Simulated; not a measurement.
# Te8Re2Bi2, r2SCAN: a self-consistent calculation at fixed positions

Program: an electronic-structure code (development build), plane waves with its own PAW datasets. The cell is a known structure type with other elements put in, at an estimated volume. It was generated, and needn't be a real material.

## Input

Lengths are in Å, energies in eV and positions fractional. Keys for the starting density, mixing and convergence are left out.

```yaml
crystal:
  lattice:
    - [5.02554859, 0.0, 0.0]
    - [2.51277429, -9.76179154, 0.0]
    - [0.0, 0.0, -7.24443564]
  atoms:
    - { symbol: Te, position: [0.188, 0.624, 0.515] }
    - { symbol: Te, position: [0.812, 0.376, 0.015] }
    - { symbol: Te, position: [0.812, 0.376, 0.485] }
    - { symbol: Te, position: [0.188, 0.624, 0.985] }
    - { symbol: Re, position: [0.0839, 0.8322, 0.75] }
    - { symbol: Re, position: [0.9161, 0.1678, 0.25] }
    - { symbol: Bi, position: [0.312, 0.376, 0.75] }
    - { symbol: Bi, position: [0.688, 0.624, 0.25] }
    - { symbol: Te, position: [0.591, 0.818, 0.75] }
    - { symbol: Te, position: [0.409, 0.182, 0.25] }
    - { symbol: Te, position: [0.0, 0.0, 0.0] }
    - { symbol: Te, position: [0.0, 0.0, 0.5] }
kpoints:
  mp_grid: { grid: [4, 2, 3], shift: [0.0, 0.0, 0.0] }
magnetization:
  spin_polarized: false
scf:
  occupations: { method: fermi_dirac }
  lower_state_search: "off"
hamiltonian:
  pseudopotentials: { kind: paw }
  xc: r2scan
basis:
  ecutwfc: 500
```

## Result

- Free energy: -102535.5212 eV per cell, -8544.6268 eV per atom (its zero depends on the PAW datasets)
- Energy extrapolated to zero smearing: -102535.3499 eV per cell
- Valence electrons: 188
- k-points at the start of the run: 12
- Spin: not polarised

Electrons near each atom are the smooth valence density's integral over a sphere (radii in Å: Te 1.40, Re 1.40, Bi 1.40). The spheres may overlap, only waves up to 11 Å⁻¹ are summed, and the values aren't ionic charges.

| Atom | Electrons |
|---|---|
| Te 1 | 14.20 |
| Te 2 | 14.20 |
| Te 3 | 14.20 |
| Te 4 | 14.20 |
| Re 5 | 14.13 |
| Re 6 | 14.13 |
| Bi 7 | 12.74 |
| Bi 8 | 12.74 |
| Te 9 | 14.31 |
| Te 10 | 14.31 |
| Te 11 | 14.37 |
| Te 12 | 14.37 |

Long-wave Fourier components of the smooth valence density, as its integral over the cell times exp(-iG·r), in electrons:

| h k l | d, Å | Re | Im |
|---|---|---|---|
| 0 1 0 | 9.762 | -6.15 | 0.00 |
| 0 1 1 | 5.817 | -33.1 | 0.00 |
| 0 1 -1 | 5.817 | 33.1 | 0.00 |
| 0 2 0 | 4.881 | -2.43 | 0.00 |
| 1 0 0 | 4.867 | 35.0 | 0.00 |
| 1 1 0 | 4.867 | 35.0 | 0.00 |
| 0 2 1 | 4.048 | -51.8 | 0.00 |
| 0 2 -1 | 4.048 | 51.8 | 0.00 |
| 1 0 1 | 4.040 | 20.9 | 0.00 |
| 1 0 -1 | 4.040 | -20.9 | 0.00 |
| 1 1 1 | 4.040 | -20.9 | 0.00 |
| 1 1 -1 | 4.040 | 20.9 | 0.00 |
| 1 2 0 | 3.978 | 2.22 | 0.00 |
| 1 -1 0 | 3.978 | 2.22 | 0.00 |

This state isn't known to be the ground state.
